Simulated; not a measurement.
# B2Au, r2SCAN: a self-consistent calculation at fixed positions

Program: an electronic-structure code (development build), plane waves with its own PAW datasets. The cell is strained, with displaced atoms. It was generated, and needn't be a real material.

## Input

Lengths are in Å, energies in eV and positions fractional. Keys for the starting density, mixing and convergence are left out.

```yaml
crystal:
  lattice:
    - [3.057601, -0.055316, 0.049995]
    - [-1.576706, 2.705056, -0.060455]
    - [0.056046, -0.045897, 3.492789]
  atoms:
    - { symbol: B, position: [0.303064, 0.645389, 0.514805] }
    - { symbol: B, position: [0.662352, 0.294225, 0.460097] }
    - { symbol: Au, position: [0.000148, 0.995767, 0.007609] }
kpoints:
  mp_grid: { grid: [7, 7, 5], shift: [0.0, 0.5, 0.5] }
magnetization:
  spin_polarized: false
scf:
  occupations: { method: cold, width: 0.0153 }
  lower_state_search: "off"
hamiltonian:
  pseudopotentials: { kind: paw }
  xc: r2scan
basis:
  ecutwfc: 500
```

## Result

- Free energy: -13473.6957 eV per cell, -4491.2319 eV per atom (its zero depends on the PAW datasets)
- Energy extrapolated to zero smearing: -13473.6957 eV per cell
- Valence electrons: 25
- k-points at the start of the run: 123
- Spin: not polarised

Electrons near each atom are the smooth valence density's integral over a sphere (radii in Å: B 1.15, Au 1.40). The spheres may overlap, only waves up to 11 Å⁻¹ are summed, and the values aren't ionic charges.

| Atom | Electrons |
|---|---|
| B 1 | 3.25 |
| B 2 | 3.29 |
| Au 3 | 18.13 |

Long-wave Fourier components of the smooth valence density, as its integral over the cell times exp(-iG·r), in electrons:

| h k l | d, Å | Re | Im |
|---|---|---|---|
| 0 0 1 | 3.490 | 9.71 | -0.89 |
| 1 -1 0 | 2.694 | 9.11 | -0.17 |
| 0 1 0 | 2.675 | 9.52 | 0.07 |
| 1 0 0 | 2.614 | 9.38 | -0.10 |
| 1 -1 1 | 2.176 | 8.85 | -0.61 |
| 0 1 -1 | 2.150 | 8.70 | 0.68 |
| 1 0 1 | 2.107 | 8.36 | -0.27 |
| 0 1 1 | 2.098 | 8.03 | -0.09 |
| 1 -1 -1 | 2.092 | 8.61 | 0.02 |
| 1 0 -1 | 2.078 | 7.84 | 0.36 |
| 0 0 2 | 1.745 | 6.16 | -0.43 |
| 1 -2 0 | 1.565 | 4.29 | -0.25 |
| 2 -1 0 | 1.528 | 3.97 | -0.12 |
| 1 1 0 | 1.517 | 3.73 | 0.05 |

This state isn't known to be the ground state.
